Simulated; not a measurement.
# SiH4, PBE: a self-consistent calculation at fixed positions

Program: an electronic-structure code (development build), plane waves with its own PAW datasets. The system is an isolated atom, molecule or cluster in a periodic box.

## Input

Lengths are in Å, energies in eV and positions fractional. Keys for the starting density, mixing and convergence are left out.

```yaml
crystal:
  lattice:
    - [10.133434, 0.0, 0.0]
    - [0.0, 10.497473, 0.0]
    - [0.0, 0.0, 10.483977]
  atoms:
    - { symbol: Si, position: [0.49163243, 0.494353179, 0.498748426] }
    - { symbol: H, position: [0.567299112, 0.602630141, 0.547374343] }
    - { symbol: H, position: [0.411645181, 0.44269053, 0.60211861] }
    - { symbol: H, position: [0.588354819, 0.397369859, 0.458574445] }
    - { symbol: H, position: [0.413866107, 0.533757517, 0.39788139] }
kpoints:
  mp_grid: { grid: [1, 1, 1], shift: [0.0, 0.0, 0.0] }
magnetization:
  spin_polarized: false
scf:
  occupations: { method: gaussian, width: 0.0617 }
  lower_state_search: "off"
hamiltonian:
  pseudopotentials: { kind: paw }
  xc: pbe
basis:
  ecutwfc: 420
```

## Result

- Free energy: -699.0955 eV per cell, -139.8191 eV per atom (its zero depends on the PAW datasets)
- Energy extrapolated to zero smearing: -699.0955 eV per cell
- Valence electrons: 8
- k-points at the start of the run: 1
- Spin: not polarised

Electrons near each atom are the smooth valence density's integral over a sphere (radii in Å: Si 1.40, H 0.66). The spheres may overlap, only waves up to 11 Å⁻¹ are summed, and the values aren't ionic charges.

| Atom | Electrons |
|---|---|
| Si 1 | 4.19 |
| H 2 | 0.74 |
| H 3 | 0.74 |
| H 4 | 0.73 |
| H 5 | 0.78 |

Long-wave Fourier components of the smooth valence density, as its integral over the cell times exp(-iG·r), in electrons:

| h k l | d, Å | Re | Im |
|---|---|---|---|
| 0 1 0 | 10.498 | -6.99 | -0.27 |
| 0 0 1 | 10.484 | -7.00 | 0.02 |
| 1 0 0 | 10.133 | -6.91 | -0.27 |
| 0 1 1 | 7.418 | 6.11 | 0.24 |
| 0 1 -1 | 7.418 | 6.10 | 0.21 |
| 1 1 0 | 7.291 | 6.03 | 0.59 |
| 1 -1 0 | 7.291 | 6.06 | 0.21 |
| 1 0 1 | 7.286 | 6.09 | 0.06 |
| 1 0 -1 | 7.286 | 6.04 | 0.11 |
| 1 1 1 | 5.986 | -5.29 | -0.69 |
| 1 1 -1 | 5.986 | -5.30 | -0.05 |
| 1 -1 1 | 5.986 | -5.30 | 0.26 |
| 1 -1 -1 | 5.986 | -5.28 | -0.37 |
| 0 2 0 | 5.249 | 4.57 | 0.41 |

This state isn't known to be the ground state.
